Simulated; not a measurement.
# Cl6W, a composed functional: a self-consistent calculation at fixed positions

Program: an electronic-structure code (development build), plane waves with its own PAW datasets. The system is an isolated atom, molecule or cluster in a periodic box.

## Input

Lengths are in Å, energies in eV and positions fractional. Keys for the starting density, mixing and convergence are left out.

```yaml
crystal:
  lattice:
    - [12.170327, 0.0, 0.0]
    - [0.0, 12.170327, 0.0]
    - [0.0, 0.0, 12.170327]
  atoms:
    - { symbol: Cl, position: [0.430309199, 0.379292115, 0.396439336] }
    - { symbol: Cl, position: [0.430309199, 0.62070801, 0.396439336] }
    - { symbol: Cl, position: [0.360618398, 0.499999938, 0.603560664] }
    - { symbol: Cl, position: [0.639381602, 0.500000062, 0.396439336] }
    - { symbol: Cl, position: [0.569690801, 0.620707885, 0.603560664] }
    - { symbol: Cl, position: [0.569690801, 0.37929199, 0.603560664] }
    - { symbol: W, position: [0.5, 0.5, 0.5] }
kpoints:
  mp_grid: { grid: [1, 1, 1], shift: [0.0, 0.0, 0.0] }
magnetization:
  spin_polarized: false
scf:
  occupations: { method: fermi_dirac }
  lower_state_search: "off"
hamiltonian:
  pseudopotentials: { kind: paw }
  xc:
    exchange: { pbe: { weight: 1.0, kappa: 1.126, mu: 0.1295 } }
    correlation: { pbe: { weight: 1.0, beta: 0.0887 } }
basis:
  ecutwfc: 420
```

## Result

- Free energy: -16593.1504 eV per cell, -2370.4501 eV per atom (its zero depends on the PAW datasets)
- Energy extrapolated to zero smearing: -16593.1504 eV per cell
- Valence electrons: 56
- k-points at the start of the run: 1
- Spin: not polarised

Electrons near each atom are the smooth valence density's integral over a sphere (radii in Å: Cl 1.28, W 1.40). The spheres may overlap, only waves up to 11 Å⁻¹ are summed, and the values aren't ionic charges.

| Atom | Electrons |
|---|---|
| Cl 1 | 6.43 |
| Cl 2 | 6.43 |
| Cl 3 | 6.43 |
| Cl 4 | 6.43 |
| Cl 5 | 6.43 |
| Cl 6 | 6.43 |
| W 7 | 13.82 |

Long-wave Fourier components of the smooth valence density, as its integral over the cell times exp(-iG·r), in electrons:

| h k l | d, Å | Re | Im |
|---|---|---|---|
| 0 0 1 | 12.170 | -45.3 | 0.00 |
| 0 1 0 | 12.170 | -46.2 | 0.00 |
| 1 0 0 | 12.170 | -46.2 | 0.00 |
| 0 1 1 | 8.606 | 37.7 | 0.00 |
| 0 1 -1 | 8.606 | 37.7 | 0.00 |
| 1 0 1 | 8.606 | 37.1 | 0.00 |
| 1 0 -1 | 8.606 | 38.3 | 0.00 |
| 1 1 0 | 8.606 | 37.8 | 0.00 |
| 1 -1 0 | 8.606 | 37.8 | 0.00 |
| 1 1 1 | 7.027 | -32.4 | 0.00 |
| 1 1 -1 | 7.027 | -30.1 | 0.00 |
| 1 -1 1 | 7.027 | -32.4 | 0.00 |
| 1 -1 -1 | 7.027 | -30.1 | 0.00 |
| 0 0 2 | 6.085 | 21.0 | 0.00 |

This state isn't known to be the ground state.
